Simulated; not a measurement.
# Ag2Be4, r2SCAN: a self-consistent calculation at fixed positions

Program: an electronic-structure code (development build), plane waves with its own PAW datasets. The cell is strained, with displaced atoms. It was generated, and needn't be a real material.

## Input

Lengths are in Å, energies in eV and positions fractional. Keys for the starting density, mixing and convergence are left out.

```yaml
crystal:
  lattice:
    - [-0.006774, 2.982537, 3.032281]
    - [3.119208, -0.063023, 3.08853]
    - [3.085199, 3.004777, -0.029014]
  atoms:
    - { symbol: Ag, position: [0.007058, 0.982313, 0.972982] }
    - { symbol: Ag, position: [0.250338, 0.28291, 0.246705] }
    - { symbol: Be, position: [0.587156, 0.617997, 0.652293] }
    - { symbol: Be, position: [0.037265, 0.643349, 0.65279] }
    - { symbol: Be, position: [0.625538, 0.646417, 0.143362] }
    - { symbol: Be, position: [0.632992, 0.123883, 0.639502] }
kpoints:
  mp_grid: { grid: [5, 5, 5], shift: [0.0, 0.0, 0.0] }
magnetization:
  spin_polarized: false
scf:
  occupations: { method: fermi_dirac }
  lower_state_search: "off"
hamiltonian:
  pseudopotentials: { kind: paw }
  xc: r2scan
basis:
  ecutwfc: 500
```

## Result

- Free energy: -15579.6141 eV per cell, -2596.6024 eV per atom (its zero depends on the PAW datasets)
- Energy extrapolated to zero smearing: -15579.5949 eV per cell
- Valence electrons: 46
- k-points at the start of the run: 63
- Spin: not polarised

Electrons near each atom are the smooth valence density's integral over a sphere (radii in Å: Ag 1.40, Be 1.31). The spheres may overlap, only waves up to 11 Å⁻¹ are summed, and the values aren't ionic charges.

| Atom | Electrons |
|---|---|
| Ag 1 | 18.64 |
| Ag 2 | 18.58 |
| Be 3 | 2.54 |
| Be 4 | 2.50 |
| Be 5 | 2.48 |
| Be 6 | 2.47 |

Long-wave Fourier components of the smooth valence density, as its integral over the cell times exp(-iG·r), in electrons:

| h k l | d, Å | Re | Im |
|---|---|---|---|
| 0 1 0 | 3.602 | 9.99 | -10.8 |
| 0 0 1 | 3.550 | 13.1 | -10.2 |
| 1 0 0 | 3.514 | 12.8 | -13.0 |
| 1 1 1 | 3.503 | 14.8 | 15.9 |
| 0 1 1 | 3.105 | -0.38 | 5.99 |
| 1 1 0 | 3.074 | 0.06 | 3.49 |
| 1 0 1 | 3.024 | -0.35 | 1.31 |
| 1 2 1 | 2.194 | 17.5 | -0.47 |
| 0 1 -1 | 2.186 | 18.5 | -2.62 |
| 1 -1 0 | 2.181 | 18.4 | 0.40 |
| 1 0 -1 | 2.175 | 18.4 | -2.24 |
| 1 1 2 | 2.152 | 17.5 | 2.11 |
| 2 1 1 | 2.126 | 17.8 | -0.19 |
| 0 2 1 | 1.883 | 9.88 | 9.87 |

This state isn't known to be the ground state.
